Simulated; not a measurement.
# Br7ClSb4, a composed functional: a self-consistent calculation at fixed positions

Program: an electronic-structure code (development build), plane waves with its own PAW datasets. The cell is a crystal's, with a point defect. It was generated, and needn't be a real material.

## Input

Lengths are in Å, energies in eV and positions fractional. Keys for the starting density, mixing and convergence are left out.

```yaml
crystal:
  lattice:
    - [4.77399, 0.007795, 0.037133]
    - [0.012775, 7.728815, -0.056555]
    - [-1.413566, -0.06567, 8.841804]
  atoms:
    - { symbol: Br, position: [0.255366, 0.341104, 0.405805] }
    - { symbol: Br, position: [0.174217, 0.829623, 0.044511] }
    - { symbol: Br, position: [0.705511, 0.7136, 0.591195] }
    - { symbol: Br, position: [0.773845, 0.167078, 0.923376] }
    - { symbol: Br, position: [0.767919, 0.960134, 0.308458] }
    - { symbol: Br, position: [0.719753, 0.49465, 0.178561] }
    - { symbol: Br, position: [0.223402, 0.959808, 0.688702] }
    - { symbol: Cl, position: [0.217234, 0.512725, 0.829816] }
    - { symbol: Sb, position: [0.40358, 0.232258, 0.140823] }
    - { symbol: Sb, position: [0.086583, 0.726412, 0.341623] }
    - { symbol: Sb, position: [0.644058, 0.713966, 0.844734] }
    - { symbol: Sb, position: [0.910305, 0.255723, 0.65051] }
kpoints:
  mp_grid: { grid: [4, 3, 2], shift: [0.0, 0.5, 0.5] }
magnetization:
  spin_polarized: false
scf:
  occupations: { method: fermi_dirac }
  lower_state_search: "off"
hamiltonian:
  pseudopotentials: { kind: paw }
  xc: { exchange: r2scan, correlation: pbesol }
basis:
  ecutwfc: 500
```

## Result

- Free energy: -46713.8664 eV per cell, -3892.8222 eV per atom (its zero depends on the PAW datasets)
- Energy extrapolated to zero smearing: -46713.7289 eV per cell
- Valence electrons: 116
- k-points at the start of the run: 12
- Spin: not polarised

Electrons near each atom are the smooth valence density's integral over a sphere (radii in Å: Br 1.40, Cl 1.28, Sb 1.40). The spheres may overlap, only waves up to 11 Å⁻¹ are summed, and the values aren't ionic charges.

| Atom | Electrons |
|---|---|
| Br 1 | 6.13 |
| Br 2 | 6.12 |
| Br 3 | 6.30 |
| Br 4 | 6.13 |
| Br 5 | 6.26 |
| Br 6 | 6.21 |
| Br 7 | 6.12 |
| Cl 8 | 6.25 |
| Sb 9 | 12.93 |
| Sb 10 | 12.99 |
| Sb 11 | 13.00 |
| Sb 12 | 12.79 |

Long-wave Fourier components of the smooth valence density, as its integral over the cell times exp(-iG·r), in electrons:

| h k l | d, Å | Re | Im |
|---|---|---|---|
| 0 0 1 | 8.852 | 3.28 | 1.39 |
| 0 1 0 | 7.728 | -3.24 | 3.79 |
| 0 1 -1 | 5.864 | 1.67 | -0.76 |
| 0 1 1 | 5.780 | -1.77 | -2.36 |
| 1 0 0 | 4.720 | 5.91 | 2.50 |
| 1 0 -1 | 4.452 | -3.70 | -1.72 |
| 0 0 2 | 4.426 | -16.5 | 0.94 |
| 1 1 0 | 4.030 | -1.71 | 3.09 |
| 1 -1 0 | 4.026 | 4.51 | -2.63 |
| 1 0 1 | 3.927 | -28.8 | 2.24 |
| 1 1 -1 | 3.871 | -30.0 | -0.22 |
| 0 1 -2 | 3.865 | 29.9 | 2.89 |
| 0 2 0 | 3.864 | -33.7 | -3.80 |
| 1 -1 -1 | 3.844 | 29.0 | -7.14 |

This state isn't known to be the ground state.
